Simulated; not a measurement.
# FeBr2, HSE06: a self-consistent calculation at fixed positions

Program: an electronic-structure code (development build), plane waves with its own PAW datasets. The cell matches entry 9014284 of the Crystallography Open Database, at 1.013 times its volume per atom.

## Input

Lengths are in Å, energies in eV and positions fractional. Keys for the starting density, mixing and convergence are left out.

```yaml
crystal:
  lattice:
    - [3.788328, 0.0, 0.0]
    - [-1.894164, 3.28079, 0.0]
    - [0.0, 0.0, 6.249937]
  atoms:
    - { symbol: Fe, position: [0.0, 0.0, 0.0] }
    - { symbol: Br, position: [0.33333, 0.66667, 0.25] }
    - { symbol: Br, position: [0.66667, 0.33333, 0.75] }
kpoints:
  mp_grid: { grid: [3, 3, 2], shift: [0, 0, 0] }
magnetization:
  spin_polarized: false
scf:
  occupations: { method: fermi_dirac }
hamiltonian:
  pseudopotentials: { kind: paw }
  xc: hse06
basis:
  ecutwfc: 420
```

## Result

The hybrid ran on the mesh above. Its free energy and density were then corrected to a 6×6×3 mesh, by adding the change that a PBE run showed between the two meshes.

- Free energy: -10049.5887 eV per cell, -3349.8629 eV per atom (its zero depends on the PAW datasets)
- Valence electrons: 30
- k-points at the start of the run: 6
- Spin: not polarised

Electrons near each atom are the smooth valence density's integral over a sphere (radii in Å: Fe 1.40, Br 1.40). The spheres may overlap, only waves up to 11 Å⁻¹ are summed, and the values aren't ionic charges.

| Atom | Electrons |
|---|---|
| Fe 1 | 15.01 |
| Br 2 | 6.06 |
| Br 3 | 6.06 |

Long-wave Fourier components of the smooth valence density, as its integral over the cell times exp(-iG·r), in electrons:

| h k l | d, Å | Re | Im |
|---|---|---|---|
| 0 0 1 | 6.250 | 14.5 | 0.00 |
| 0 1 0 | 3.281 | 8.57 | 0.00 |
| 1 0 0 | 3.281 | 8.57 | 0.00 |
| 1 -1 0 | 3.281 | 8.57 | 0.00 |
| 0 0 2 | 3.125 | 5.51 | 0.00 |
| 0 1 1 | 2.905 | 15.7 | 0.00 |
| 0 1 -1 | 2.905 | 6.50 | 0.00 |
| 1 0 1 | 2.905 | 6.50 | 0.00 |
| 1 0 -1 | 2.905 | 15.7 | 0.00 |
| 1 -1 1 | 2.905 | 15.7 | 0.00 |
| 1 -1 -1 | 2.905 | 6.50 | 0.00 |
| 0 1 2 | 2.263 | 10.7 | 0.00 |
| 0 1 -2 | 2.263 | 10.7 | 0.00 |
| 1 0 2 | 2.263 | 10.7 | 0.00 |

This state isn't known to be the ground state.
